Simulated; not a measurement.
# Be4Zn2Si2O8, a composed functional: a self-consistent calculation at fixed positions

Program: an electronic-structure code (development build), plane waves with its own PAW datasets. The cell is a known structure type with other elements put in, at an estimated volume. It was generated, and needn't be a real material.

## Input

Lengths are in Å, energies in eV and positions fractional. Keys for the starting density, mixing and convergence are left out.

```yaml
crystal:
  lattice:
    - [6.310627, 0.0, 0.0]
    - [0.0, 4.890286, 0.0]
    - [-0.008225, 0.0, 4.710487]
  atoms:
    - { symbol: Be, position: [0.746, 0.695, 0.997] }
    - { symbol: Be, position: [0.246, 0.305, 0.497] }
    - { symbol: Be, position: [0.505, 0.177, 0.997] }
    - { symbol: Be, position: [0.005, 0.823, 0.497] }
    - { symbol: Zn, position: [0.003, 0.192, 0.999] }
    - { symbol: Zn, position: [0.503, 0.808, 0.499] }
    - { symbol: Si, position: [0.245, 0.688, 0.0] }
    - { symbol: Si, position: [0.745, 0.312, 0.5] }
    - { symbol: O, position: [0.724, 0.601, 0.435] }
    - { symbol: O, position: [0.224, 0.399, 0.935] }
    - { symbol: O, position: [0.556, 0.154, 0.437] }
    - { symbol: O, position: [0.056, 0.846, 0.937] }
    - { symbol: O, position: [0.935, 0.221, 0.359] }
    - { symbol: O, position: [0.435, 0.779, 0.859] }
    - { symbol: O, position: [0.286, 0.689, 0.302] }
    - { symbol: O, position: [0.786, 0.311, 0.802] }
kpoints:
  mp_grid: { grid: [3, 4, 4], shift: [0.5, 0.5, 0.5] }
magnetization:
  spin_polarized: false
scf:
  occupations: { method: fermi_dirac }
  lower_state_search: "off"
hamiltonian:
  pseudopotentials: { kind: paw }
  xc: { exchange: { slater: 0.26, b88: 0.74 }, correlation: pbe }
basis:
  ecutwfc: 420
```

## Result

- Free energy: -12708.0391 eV per cell, -794.2524 eV per atom (its zero depends on the PAW datasets)
- Energy extrapolated to zero smearing: -12707.9794 eV per cell
- Valence electrons: 88
- k-points at the start of the run: 12
- Spin: not polarised

Electrons near each atom are the smooth valence density's integral over a sphere (radii in Å: Be 1.31, Zn 1.40, Si 1.40, O 0.95). The spheres may overlap, only waves up to 11 Å⁻¹ are summed, and the values aren't ionic charges.

| Atom | Electrons |
|---|---|
| Be 1 | 1.55 |
| Be 2 | 1.55 |
| Be 3 | 1.52 |
| Be 4 | 1.52 |
| Zn 5 | 13.78 |
| Zn 6 | 13.78 |
| Si 7 | 11.28 |
| Si 8 | 11.28 |
| O 9 | 6.06 |
| O 10 | 6.06 |
| O 11 | 6.06 |
| O 12 | 6.06 |
| O 13 | 6.07 |
| O 14 | 6.07 |
| O 15 | 6.07 |
| O 16 | 6.07 |

Long-wave Fourier components of the smooth valence density, as its integral over the cell times exp(-iG·r), in electrons:

| h k l | d, Å | Re | Im |
|---|---|---|---|
| 0 1 0 | 4.890 | 1.26 | 0.00 |
| 1 1 0 | 3.865 | 11.5 | -20.6 |
| 1 -1 0 | 3.865 | -11.5 | 20.6 |
| 1 0 -1 | 3.778 | 23.2 | -13.1 |
| 1 0 1 | 3.772 | 21.4 | -14.2 |
| 0 1 1 | 3.393 | 0.42 | -8.76 |
| 0 1 -1 | 3.393 | -0.42 | -8.76 |
| 2 0 0 | 3.155 | 10.9 | 0.83 |
| 1 1 -1 | 2.990 | 6.23 | 4.63 |
| 1 -1 -1 | 2.990 | 6.23 | 4.63 |
| 1 1 1 | 2.987 | 9.23 | 3.67 |
| 1 -1 1 | 2.987 | 9.23 | 3.67 |
| 2 1 0 | 2.651 | 20.1 | -1.48 |
| 2 -1 0 | 2.651 | 20.1 | -1.48 |

This state isn't known to be the ground state.
